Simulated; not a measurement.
# I2N2Re4, a composed functional: a self-consistent calculation at fixed positions

Program: an electronic-structure code (development build), plane waves with its own PAW datasets. The cell is a known structure type with other elements put in, at an estimated volume. It was generated, and needn't be a real material.

## Input

Lengths are in Å, energies in eV and positions fractional. Keys for the starting density, mixing and convergence are left out.

```yaml
crystal:
  lattice:
    - [1.76626359, 3.05925466, 0.0]
    - [-1.76626359, 3.05925466, 0.0]
    - [0.0, 0.0, 20.21037772]
  atoms:
    - { symbol: I, position: [0.3333, 0.3334, 0.75] }
    - { symbol: I, position: [0.6666, 0.6667, 0.25] }
    - { symbol: "N", position: [0.0, 0.0, 0.0] }
    - { symbol: "N", position: [0.0, 0.0, 0.5] }
    - { symbol: Re, position: [0.3333, 0.3334, 0.0826] }
    - { symbol: Re, position: [0.6666, 0.6667, 0.5826] }
    - { symbol: Re, position: [0.3333, 0.3334, 0.4174] }
    - { symbol: Re, position: [0.6667, 0.6667, 0.9174] }
kpoints:
  mp_grid: { grid: [4, 4, 1], shift: [0, 0, 0] }
magnetization:
  spin_polarized: false
scf:
  occupations: { method: fermi_dirac, width: 0.0539 }
hamiltonian:
  pseudopotentials: { kind: paw }
  xc:
    exchange: pbe
    correlation: pbe
    exx: { coeff: 0.289, omega: 0.301 }
basis:
  ecutwfc: 420
```

## Result

The hybrid ran on the mesh above. Its free energy and density were then corrected to a 6×6×1 mesh, by adding the change that a PBE run showed between the two meshes.

- Free energy: -59250.3251 eV per cell, -7406.2906 eV per atom (its zero depends on the PAW datasets)
- Valence electrons: 104
- k-points at the start of the run: 10
- Spin: not polarised

Electrons near each atom are the smooth valence density's integral over a sphere (radii in Å: I 1.40, N 1.02, Re 1.40). The spheres may overlap, only waves up to 11 Å⁻¹ are summed, and the values aren't ionic charges.

| Atom | Electrons |
|---|---|
| I 1 | 14.90 |
| I 2 | 14.90 |
| N 3 | 4.37 |
| N 4 | 4.37 |
| Re 5 | 12.77 |
| Re 6 | 12.77 |
| Re 7 | 12.77 |
| Re 8 | 12.77 |

Long-wave Fourier components of the smooth valence density, as its integral over the cell times exp(-iG·r), in electrons:

| h k l | d, Å | Re | Im |
|---|---|---|---|
| 0 0 2 | 10.105 | 6.04 | 0.00 |
| 0 0 4 | 5.053 | 13.6 | 0.00 |
| 0 0 6 | 3.368 | -51.2 | 0.00 |
| 0 1 0 | 3.059 | -19.8 | 0.01 |
| 1 0 0 | 3.059 | -19.8 | -0.01 |
| 1 1 0 | 3.059 | -19.8 | 0.00 |
| 0 1 1 | 3.025 | 3.65 | 0.00 |
| 0 1 -1 | 3.025 | -3.65 | 0.00 |
| 1 0 1 | 3.025 | 3.65 | 0.01 |
| 1 0 -1 | 3.025 | -3.64 | 0.00 |
| 1 1 1 | 3.025 | -3.65 | 0.00 |
| 1 1 -1 | 3.025 | 3.64 | 0.00 |
| 0 1 2 | 2.928 | 8.17 | 0.00 |
| 0 1 -2 | 2.928 | 8.17 | 0.00 |

This state isn't known to be the ground state.
